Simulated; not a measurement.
# K2OsO2Br4, r2SCAN: a self-consistent calculation at fixed positions

Program: an electronic-structure code (development build), plane waves with its own PAW datasets. The cell is a known structure type with other elements put in, at an estimated volume. It was generated, and needn't be a real material.

## Input

Lengths are in Å, energies in eV and positions fractional. Keys for the starting density, mixing and convergence are left out.

```yaml
crystal:
  lattice:
    - [-3.592606, 3.592606, 4.497566]
    - [3.592606, -3.592606, 4.497566]
    - [3.592606, 3.592606, -4.497566]
  atoms:
    - { symbol: K, position: [0.75, 0.25, 0.5] }
    - { symbol: K, position: [0.25, 0.75, 0.5] }
    - { symbol: Os, position: [0.0, 0.0, 0.0] }
    - { symbol: O, position: [0.1999, 0.1999, 0.0] }
    - { symbol: O, position: [0.8001, 0.8001, 0.0] }
    - { symbol: Br, position: [0.2406, 0.2406, 0.4812] }
    - { symbol: Br, position: [0.2406, 0.7594, 0.0] }
    - { symbol: Br, position: [0.7594, 0.7594, 0.5188] }
    - { symbol: Br, position: [0.7594, 0.2406, 0.0] }
kpoints:
  mp_grid: { grid: [3, 3, 4], shift: [0.5, 0.5, 0.0] }
magnetization:
  spin_polarized: false
scf:
  occupations: { method: fermi_dirac }
  lower_state_search: "off"
hamiltonian:
  pseudopotentials: { kind: paw }
  xc: r2scan
basis:
  ecutwfc: 500
```

## Result

- Free energy: -26796.7073 eV per cell, -2977.4119 eV per atom (its zero depends on the PAW datasets)
- Energy extrapolated to zero smearing: -26796.7067 eV per cell
- Valence electrons: 74
- k-points at the start of the run: 14
- Spin: not polarised

Electrons near each atom are the smooth valence density's integral over a sphere (radii in Å: K 1.40, Os 1.40, O 0.95, Br 1.40). The spheres may overlap, only waves up to 11 Å⁻¹ are summed, and the values aren't ionic charges.

| Atom | Electrons |
|---|---|
| K 1 | 7.81 |
| K 2 | 7.81 |
| Os 3 | 15.64 |
| O 4 | 5.61 |
| O 5 | 5.61 |
| Br 6 | 6.21 |
| Br 7 | 6.21 |
| Br 8 | 6.21 |
| Br 9 | 6.21 |

Long-wave Fourier components of the smooth valence density, as the integral over the cell of the density times exp(-iG·r), in electrons:

| h k l | d, Å | Re | Im |
|---|---|---|---|
| 0 1 0 | 5.614 | 17.9 | 0.00 |
| 0 1 -1 | 5.614 | 17.9 | 0.00 |
| 1 0 0 | 5.614 | 17.9 | 0.00 |
| 1 0 -1 | 5.614 | 17.9 | 0.00 |
| 0 0 1 | 5.081 | 9.61 | 0.00 |
| 1 -1 0 | 5.081 | 9.61 | 0.00 |
| 1 1 -1 | 4.498 | 9.22 | 0.00 |
| 1 -1 1 | 3.593 | 16.6 | 0.00 |
| 1 -1 -1 | 3.593 | 16.6 | 0.00 |
| 0 2 -1 | 3.368 | 13.2 | 0.00 |
| 1 1 0 | 3.368 | 13.2 | 0.00 |
| 1 1 -2 | 3.368 | 13.2 | 0.00 |
| 2 0 -1 | 3.368 | 13.2 | 0.00 |
| 2 -1 -1 | 3.026 | 10.9 | 0.00 |

This state isn't known to be the ground state.
